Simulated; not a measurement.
# Sc3SnSi, PBE with spin-orbit coupling: a self-consistent calculation at fixed positions

Program: an electronic-structure code (development build), plane waves with its own PAW datasets. The cell is a known structure type with other elements put in, then strained and with its atoms displaced. It was generated, and needn't be a real material.

## Input

Lengths are in Å, energies in eV and positions fractional. Keys for the starting density, mixing and convergence are left out.

```yaml
crystal:
  lattice:
    - [4.674047, -0.003863, 0.008259]
    - [-0.003863, 4.573693, -0.044253]
    - [0.008259, -0.044253, 4.788655]
  atoms:
    - { symbol: Sc, position: [0.015221, 0.496718, 0.501873] }
    - { symbol: Sc, position: [0.495291, 0.0009, 0.51808] }
    - { symbol: Sc, position: [0.504151, 0.502714, 0.012248] }
    - { symbol: Sn, position: [0.98424, 0.992919, 0.00488] }
    - { symbol: Si, position: [0.497954, 0.497431, 0.50384] }
kpoints:
  mp_grid: { grid: [4, 4, 4], shift: [0.0, 0.0, 0.0] }
magnetization:
  noncollinear: true
  spin_orbit: true
scf:
  occupations: { method: gaussian, width: 0.0542 }
hamiltonian:
  pseudopotentials: { kind: paw_fr }
  xc: pbe
basis:
  ecutwfc: 420
```

## Result

- Free energy: -13070.7753 eV per cell, -2614.1551 eV per atom (its zero depends on the PAW datasets)
- Energy extrapolated to zero smearing: -13070.7732 eV per cell
- Valence electrons: 51
- k-points at the start of the run: 36
- Spin: spinor wavefunctions, with every site's spin moment under 0.01 μB

Electrons near each atom are the smooth valence density's integral over a sphere (radii in Å: Sc 1.40, Sn 1.40, Si 1.40). The spheres may overlap, only waves up to 11 Å⁻¹ are summed, and the values aren't ionic charges.

| Atom | Electrons |
|---|---|
| Sc 1 | 9.84 |
| Sc 2 | 9.90 |
| Sc 3 | 9.76 |
| Sn 4 | 12.26 |
| Si 5 | 4.36 |

Long-wave Fourier components of the smooth valence density, as its integral over the cell times exp(-iG·r), in electrons:

| h k l | d, Å | Re | Im |
|---|---|---|---|
| 0 0 1 | 4.788 | -0.15 | 0.14 |
| 1 0 0 | 4.674 | -0.23 | 0.20 |
| 0 1 0 | 4.573 | -0.11 | 0.36 |
| 1 0 1 | 3.350 | 3.74 | 1.49 |
| 1 0 -1 | 3.339 | 3.58 | 2.45 |
| 0 1 -1 | 3.339 | 3.70 | -0.20 |
| 0 1 1 | 3.276 | 3.65 | 1.62 |
| 1 -1 0 | 3.271 | 3.59 | 0.97 |
| 1 1 0 | 3.266 | 3.46 | 1.37 |
| 1 -1 1 | 2.721 | 23.9 | -1.51 |
| 1 1 -1 | 2.712 | 23.7 | 1.84 |
| 1 1 1 | 2.684 | 23.6 | -0.90 |
| 1 -1 -1 | 2.681 | 23.5 | 1.24 |
| 0 0 2 | 2.394 | 22.0 | -2.45 |

This state isn't known to be the ground state.
